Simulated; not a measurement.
# S2Cr, PBE with spin-orbit coupling: a self-consistent calculation at fixed positions

Program: an electronic-structure code (development build), plane waves with its own PAW datasets. The cell is a crystal's, with a point defect. It was generated, and needn't be a real material.

## Input

Lengths are in Å, energies in eV and positions fractional. Keys for the starting density, mixing and convergence are left out.

```yaml
crystal:
  lattice:
    - [3.473264, -0.018233, 0.007896]
    - [-1.725589, 1.032911, 7.060829]
    - [-1.720842, -2.982594, -0.015086]
  atoms:
    - { symbol: S, position: [0.831135, 0.181139, 0.418039] }
    - { symbol: Cr, position: [0.987932, 0.991617, 0.976227], spin: 3, spin_axis: [-0.16934, -0.10294, 0.98017] }
    - { symbol: S, position: [0.147532, 0.814362, 0.555682] }
kpoints:
  mp_grid: { grid: [6, 3, 6], shift: [0.0, 0.5, 0.5] }
magnetization:
  noncollinear: true
  spin_orbit: true
scf:
  occupations: { method: fermi_dirac, width: 0.1283 }
hamiltonian:
  pseudopotentials: { kind: paw_fr }
  xc: pbe
basis:
  ecutwfc: 420
```

## Result

- Free energy: -5183.4316 eV per cell, -1727.8105 eV per atom (its zero depends on the PAW datasets)
- Energy extrapolated to zero smearing: -5183.3709 eV per cell
- Valence electrons: 26
- k-points at the start of the run: 108
- Spin: spinor wavefunctions
- Total spin moment of the cell: about (-0.3, -0.2, 2.0) μB

Electrons near each atom are the smooth valence density's integral over a sphere (radii in Å: S 1.32, Cr 1.40). The spheres may overlap, only waves up to 11 Å⁻¹ are summed, and the values aren't ionic charges. The spin moments are the program's own, under a smooth weight round each atom that overlaps its neighbours', so an atom can show some of a neighbour's spin and they needn't add up to the total.

| Atom | Electrons | Spin moment (x, y, z), μB |
|---|---|---|
| S 1 | 5.28 | 0.02, 0.01, -0.11 |
| Cr 2 | 13.55 | -0.37, -0.22, 2.12 |
| S 3 | 5.35 | 0.01, 0.01, -0.08 |

Long-wave Fourier components of the smooth valence density, as the integral over the cell of the density times exp(-iG·r), in electrons:

| h k l | d, Å | Re | Im |
|---|---|---|---|
| 0 1 0 | 7.061 | 16.9 | 0.72 |
| 0 2 0 | 3.530 | 5.89 | 0.96 |
| 1 -1 0 | 2.987 | 6.49 | 0.06 |
| 1 0 -1 | 2.964 | 4.90 | -0.62 |
| 0 0 1 | 2.959 | 4.52 | 1.00 |
| 1 0 0 | 2.902 | 11.8 | 0.87 |
| 0 1 -1 | 2.885 | 9.06 | -0.89 |
| 1 -1 -1 | 2.872 | 9.62 | -1.16 |
| 1 -2 0 | 2.622 | 4.51 | -0.41 |
| 1 1 -1 | 2.612 | 5.12 | -0.18 |
| 0 1 1 | 2.596 | 5.27 | 1.41 |
| 1 1 0 | 2.458 | 11.4 | 1.31 |
| 0 2 -1 | 2.452 | 11.0 | -0.52 |
| 1 -2 -1 | 2.434 | 10.9 | -1.55 |

This state isn't known to be the ground state.
